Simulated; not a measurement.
# Ni2Se2TlF6SiBa, PBE: a self-consistent calculation at fixed positions

Program: an electronic-structure code (development build), plane waves with its own PAW datasets. The cell is a stack of two films. It was generated, and needn't be a real material.

## Input

Lengths are in Å, energies in eV and positions fractional. Keys for the starting density, mixing and convergence are left out.

```yaml
crystal:
  lattice:
    - [6.21925, -0.178956, 0.174104]
    - [-1.002644, 4.417109, -0.026515]
    - [0.266106, -0.004281, 9.460983]
  atoms:
    - { symbol: Ni, position: [0.050724, 0.448015, 0.329865] }
    - { symbol: Ni, position: [0.970843, 0.910433, 0.105733] }
    - { symbol: Se, position: [0.1703, 0.498038, 0.063382] }
    - { symbol: Se, position: [0.837726, 0.847592, 0.369303] }
    - { symbol: Tl, position: [0.5025, 0.174436, 0.21577] }
    - { symbol: F, position: [0.172095, 0.356366, 0.733245] }
    - { symbol: F, position: [0.786994, 0.303293, 0.875881] }
    - { symbol: F, position: [0.120073, 0.974739, 0.889862] }
    - { symbol: F, position: [0.64501, 0.828609, 0.807307] }
    - { symbol: F, position: [0.69423, 0.205103, 0.660779] }
    - { symbol: F, position: [0.019808, 0.875422, 0.659013] }
    - { symbol: Si, position: [0.908133, 0.091172, 0.769372] }
    - { symbol: Ba, position: [0.48938, 0.670673, 0.545517] }
kpoints:
  mp_grid: { grid: [3, 4, 2], shift: [0.5, 0.5, 0.5] }
magnetization:
  spin_polarized: false
scf:
  occupations: { method: fermi_dirac }
  lower_state_search: "off"
hamiltonian:
  pseudopotentials: { kind: paw }
  xc: pbe
basis:
  ecutwfc: 420
```

## Result

- Free energy: -45501.0838 eV per cell, -3500.0834 eV per atom (its zero depends on the PAW datasets)
- Energy extrapolated to zero smearing: -45500.9603 eV per cell
- Valence electrons: 137
- k-points at the start of the run: 12
- Spin: not polarised

Electrons near each atom are the smooth valence density's integral over a sphere (radii in Å: Ni 1.38, Se 1.40, Tl 1.40, F 0.96, Si 1.40, Ba 1.40). The spheres may overlap, only waves up to 11 Å⁻¹ are summed, and the values aren't ionic charges.

| Atom | Electrons |
|---|---|
| Ni 1 | 17.18 |
| Ni 2 | 17.17 |
| Se 3 | 14.77 |
| Se 4 | 15.07 |
| Tl 5 | 11.13 |
| F 6 | 6.74 |
| F 7 | 6.78 |
| F 8 | 6.66 |
| F 9 | 6.74 |
| F 10 | 6.73 |
| F 11 | 6.78 |
| Si 12 | 6.18 |
| Ba 13 | 7.41 |

Long-wave Fourier components of the smooth valence density, as its integral over the cell times exp(-iG·r), in electrons:

| h k l | d, Å | Re | Im |
|---|---|---|---|
| 0 0 1 | 9.450 | 8.21 | -14.9 |
| 1 0 0 | 6.019 | 40.4 | 5.39 |
| 1 0 1 | 5.207 | 6.29 | -27.6 |
| 1 0 -1 | 4.955 | 15.7 | 1.19 |
| 0 0 2 | 4.725 | -17.6 | -0.87 |
| 0 1 0 | 4.386 | 5.24 | 3.72 |
| 1 -1 0 | 4.059 | 7.60 | 14.5 |
| 0 1 1 | 3.981 | 9.86 | 2.58 |
| 0 1 -1 | 3.976 | 0.33 | -12.3 |
| 1 0 2 | 3.819 | -12.5 | -2.06 |
| 1 -1 1 | 3.778 | -2.93 | -3.84 |
| 1 -1 -1 | 3.682 | 3.66 | -5.62 |
| 1 0 -2 | 3.622 | 14.8 | -12.2 |
| 0 1 2 | 3.217 | -3.95 | 7.02 |

This state isn't known to be the ground state.
